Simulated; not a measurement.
# P2Tl2O8, r2SCAN: a self-consistent calculation at fixed positions

Program: an electronic-structure code (development build), plane waves with its own PAW datasets. The cell is strained, with displaced atoms. It was generated, and needn't be a real material.

## Input

Lengths are in Å, energies in eV and positions fractional. Keys for the starting density, mixing and convergence are left out.

```yaml
crystal:
  lattice:
    - [2.68522, 3.969103, 0.00144]
    - [2.692095, -3.973734, -0.010906]
    - [0.012407, -0.010899, -7.016599]
  atoms:
    - { symbol: P, position: [0.36838, 0.661586, 0.742796] }
    - { symbol: P, position: [0.664915, 0.360818, 0.262707] }
    - { symbol: Tl, position: [0.991367, 0.998541, 0.002753] }
    - { symbol: Tl, position: [0.005936, 0.999245, 0.490707] }
    - { symbol: O, position: [0.736597, 0.765018, 0.748495] }
    - { symbol: O, position: [0.284302, 0.229763, 0.251644] }
    - { symbol: O, position: [0.755129, 0.708325, 0.237969] }
    - { symbol: O, position: [0.211176, 0.295512, 0.750737] }
    - { symbol: O, position: [0.245436, 0.744256, 0.930571] }
    - { symbol: O, position: [0.731062, 0.232528, 0.442992] }
    - { symbol: O, position: [0.739687, 0.232797, 0.060548] }
    - { symbol: O, position: [0.260543, 0.756945, 0.567184] }
kpoints:
  mp_grid: { grid: [4, 4, 3], shift: [0.0, 0.5, 0.5] }
magnetization:
  spin_polarized: false
scf:
  occupations: { method: fermi_dirac }
  lower_state_search: "off"
hamiltonian:
  pseudopotentials: { kind: paw }
  xc: r2scan
basis:
  ecutwfc: 500
```

## Result

- Free energy: -28982.5956 eV per cell, -2415.2163 eV per atom (its zero depends on the PAW datasets)
- Energy extrapolated to zero smearing: -28982.5956 eV per cell
- Valence electrons: 84
- k-points at the start of the run: 24
- Spin: not polarised

Electrons near each atom are the smooth valence density's integral over a sphere (radii in Å: P 1.39, Tl 1.40, O 0.95). The spheres may overlap, only waves up to 11 Å⁻¹ are summed, and the values aren't ionic charges.

| Atom | Electrons |
|---|---|
| P 1 | 9.06 |
| P 2 | 8.68 |
| Tl 3 | 11.50 |
| Tl 4 | 11.43 |
| O 5 | 5.83 |
| O 6 | 5.81 |
| O 7 | 5.90 |
| O 8 | 5.84 |
| O 9 | 5.91 |
| O 10 | 5.98 |
| O 11 | 5.86 |
| O 12 | 6.03 |

Long-wave Fourier components of the smooth valence density, as the integral over the cell of the density times exp(-iG·r), in electrons:

| h k l | d, Å | Re | Im |
|---|---|---|---|
| 0 0 1 | 7.016 | -0.12 | -0.12 |
| 0 1 0 | 4.456 | 14.8 | 0.42 |
| 1 0 0 | 4.449 | 13.9 | 0.59 |
| 1 -1 0 | 3.971 | 14.3 | 0.72 |
| 0 1 1 | 3.770 | -12.0 | -0.66 |
| 1 0 1 | 3.760 | 12.2 | 2.06 |
| 1 0 -1 | 3.756 | -10.4 | 0.04 |
| 0 1 -1 | 3.754 | 11.3 | 1.55 |
| 0 0 2 | 3.508 | 5.86 | 0.02 |
| 1 -1 -1 | 3.461 | 10.4 | 2.09 |
| 1 -1 1 | 3.452 | -9.55 | -0.46 |
| 0 1 2 | 2.763 | 16.9 | -0.31 |
| 1 0 2 | 2.756 | 14.2 | 1.13 |
| 1 0 -2 | 2.753 | 12.5 | -0.12 |

This state isn't known to be the ground state.
